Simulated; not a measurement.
# Mn4Li4O8, LDA: a self-consistent calculation at fixed positions

Program: an electronic-structure code (development build), plane waves with its own PAW datasets. The cell is a known structure type with other elements put in, at an estimated volume. It was generated, and needn't be a real material.

## Input

Lengths are in Å, energies in eV and positions fractional. Keys for the starting density, mixing and convergence are left out.

```yaml
crystal:
  lattice:
    - [5.13479481, 0.0, 0.0]
    - [0.0, 5.13479481, 0.0]
    - [0.0, 0.0, 6.2521334]
  atoms:
    - { symbol: Mn, position: [0.176, 0.176, 0.0] }
    - { symbol: Mn, position: [0.324, 0.676, 0.25] }
    - { symbol: Mn, position: [0.824, 0.824, 0.5] }
    - { symbol: Mn, position: [0.676, 0.324, 0.75] }
    - { symbol: Li, position: [0.811, 0.811, 0.0] }
    - { symbol: Li, position: [0.689, 0.311, 0.25] }
    - { symbol: Li, position: [0.189, 0.189, 0.5] }
    - { symbol: Li, position: [0.311, 0.689, 0.75] }
    - { symbol: O, position: [0.211, 0.835, 0.022] }
    - { symbol: O, position: [0.665, 0.711, 0.272] }
    - { symbol: O, position: [0.789, 0.165, 0.522] }
    - { symbol: O, position: [0.335, 0.289, 0.772] }
    - { symbol: O, position: [0.711, 0.665, 0.728] }
    - { symbol: O, position: [0.165, 0.789, 0.478] }
    - { symbol: O, position: [0.289, 0.335, 0.228] }
    - { symbol: O, position: [0.835, 0.211, 0.978] }
kpoints:
  mp_grid: { grid: [4, 4, 3], shift: [0.5, 0.5, 0.5] }
magnetization:
  spin_polarized: false
scf:
  occupations: { method: gaussian, width: 0.2653 }
  lower_state_search: "off"
hamiltonian:
  pseudopotentials: { kind: paw }
  xc: lda
basis:
  ecutwfc: 420
```

## Result

- Free energy: -20618.8569 eV per cell, -1288.6786 eV per atom (its zero depends on the PAW datasets)
- Energy extrapolated to zero smearing: -20618.6662 eV per cell
- Valence electrons: 120
- k-points at the start of the run: 6
- Spin: not polarised

Electrons near each atom are the smooth valence density's integral over a sphere (radii in Å: Mn 1.40, Li 1.40, O 0.95). The spheres may overlap, only waves up to 11 Å⁻¹ are summed, and the values aren't ionic charges.

| Atom | Electrons |
|---|---|
| Mn 1 | 16.72 |
| Mn 2 | 16.72 |
| Mn 3 | 16.72 |
| Mn 4 | 16.72 |
| Li 5 | 3.56 |
| Li 6 | 3.56 |
| Li 7 | 3.56 |
| Li 8 | 3.56 |
| O 9 | 5.80 |
| O 10 | 5.80 |
| O 11 | 5.80 |
| O 12 | 5.80 |
| O 13 | 5.80 |
| O 14 | 5.80 |
| O 15 | 5.80 |
| O 16 | 5.80 |

Long-wave Fourier components of the smooth valence density, as its integral over the cell times exp(-iG·r), in electrons:

| h k l | d, Å | Re | Im |
|---|---|---|---|
| 0 1 1 | 3.968 | 20.9 | -20.9 |
| 0 1 -1 | 3.968 | -20.9 | -20.9 |
| 1 0 1 | 3.968 | -20.9 | -20.9 |
| 1 0 -1 | 3.968 | 20.9 | -20.9 |
| 1 1 0 | 3.631 | 15.2 | 0.00 |
| 1 -1 0 | 3.631 | 15.2 | 0.00 |
| 1 1 1 | 3.140 | 0.00 | -17.7 |
| 1 1 -1 | 3.140 | 0.00 | -17.7 |
| 1 -1 1 | 3.140 | 17.7 | 0.00 |
| 1 -1 -1 | 3.140 | -17.7 | 0.00 |
| 0 1 2 | 2.670 | 31.8 | 0.00 |
| 0 1 -2 | 2.670 | 31.8 | 0.00 |
| 1 0 2 | 2.670 | 31.8 | 0.00 |
| 1 0 -2 | 2.670 | 31.8 | 0.00 |

This state isn't known to be the ground state.
